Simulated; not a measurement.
# Ce4Rh4Ge4, a composed functional: a self-consistent calculation at fixed positions

Program: an electronic-structure code (development build), plane waves with its own PAW datasets. The cell is a known structure type with other elements put in, at an estimated volume. It was generated, and needn't be a real material.

## Input

Lengths are in Å, energies in eV and positions fractional. Keys for the starting density, mixing and convergence are left out.

```yaml
crystal:
  lattice:
    - [7.119897, 0.0, 0.0]
    - [0.0, 4.433734, 0.0]
    - [0.0, 0.0, 7.544164]
  atoms:
    - { symbol: Ce, position: [0.01156, 0.25, 0.69966] }
    - { symbol: Ce, position: [0.48844, 0.75, 0.19966] }
    - { symbol: Ce, position: [0.51156, 0.25, 0.80034] }
    - { symbol: Ce, position: [0.98844, 0.75, 0.30034] }
    - { symbol: Rh, position: [0.30272, 0.25, 0.41656] }
    - { symbol: Rh, position: [0.19728, 0.75, 0.91656] }
    - { symbol: Rh, position: [0.80272, 0.25, 0.08344] }
    - { symbol: Rh, position: [0.69728, 0.75, 0.58344] }
    - { symbol: Ge, position: [0.18919, 0.25, 0.08955] }
    - { symbol: Ge, position: [0.31081, 0.75, 0.58955] }
    - { symbol: Ge, position: [0.68919, 0.25, 0.41045] }
    - { symbol: Ge, position: [0.81081, 0.75, 0.91045] }
kpoints:
  mp_grid: { grid: [3, 4, 3], shift: [0.5, 0.0, 0.5] }
magnetization:
  spin_polarized: false
scf:
  occupations: { method: fermi_dirac }
  lower_state_search: "off"
hamiltonian:
  pseudopotentials: { kind: paw }
  xc: { exchange: { rpbe: 0.74, slater: 0.26 }, correlation: lyp }
basis:
  ecutwfc: 420
```

## Result

- Free energy: -68581.9789 eV per cell, -5715.1649 eV per atom (its zero depends on the PAW datasets)
- Energy extrapolated to zero smearing: -68581.6414 eV per cell
- Valence electrons: 172
- k-points at the start of the run: 12
- Spin: not polarised

Electrons near each atom are the smooth valence density's integral over a sphere (radii in Å: Ce 1.40, Rh 1.40, Ge 1.40). The spheres may overlap, only waves up to 11 Å⁻¹ are summed, and the values aren't ionic charges.

| Atom | Electrons |
|---|---|
| Ce 1 | 9.45 |
| Ce 2 | 9.45 |
| Ce 3 | 9.45 |
| Ce 4 | 9.45 |
| Rh 5 | 16.36 |
| Rh 6 | 16.36 |
| Rh 7 | 16.36 |
| Rh 8 | 16.36 |
| Ge 9 | 13.17 |
| Ge 10 | 13.17 |
| Ge 11 | 13.17 |
| Ge 12 | 13.17 |

Long-wave Fourier components of the smooth valence density, as its integral over the cell times exp(-iG·r), in electrons:

| h k l | d, Å | Re | Im |
|---|---|---|---|
| 1 0 1 | 5.178 | 21.2 | 0.00 |
| 1 0 -1 | 5.178 | 21.2 | 0.00 |
| 0 1 1 | 3.822 | -24.4 | 0.00 |
| 0 1 -1 | 3.822 | 24.4 | 0.00 |
| 0 0 2 | 3.772 | 23.4 | 0.00 |
| 2 0 0 | 3.560 | -45.8 | 0.00 |
| 1 1 1 | 3.368 | 6.55 | 0.00 |
| 1 1 -1 | 3.368 | 6.55 | 0.00 |
| 1 -1 1 | 3.368 | -6.55 | 0.00 |
| 1 -1 -1 | 3.368 | -6.55 | 0.00 |
| 1 0 2 | 3.333 | 2.92 | 0.00 |
| 1 0 -2 | 3.333 | -2.92 | 0.00 |
| 2 0 1 | 3.220 | 1.91 | 0.00 |
| 2 0 -1 | 3.220 | -1.91 | 0.00 |

This state isn't known to be the ground state.
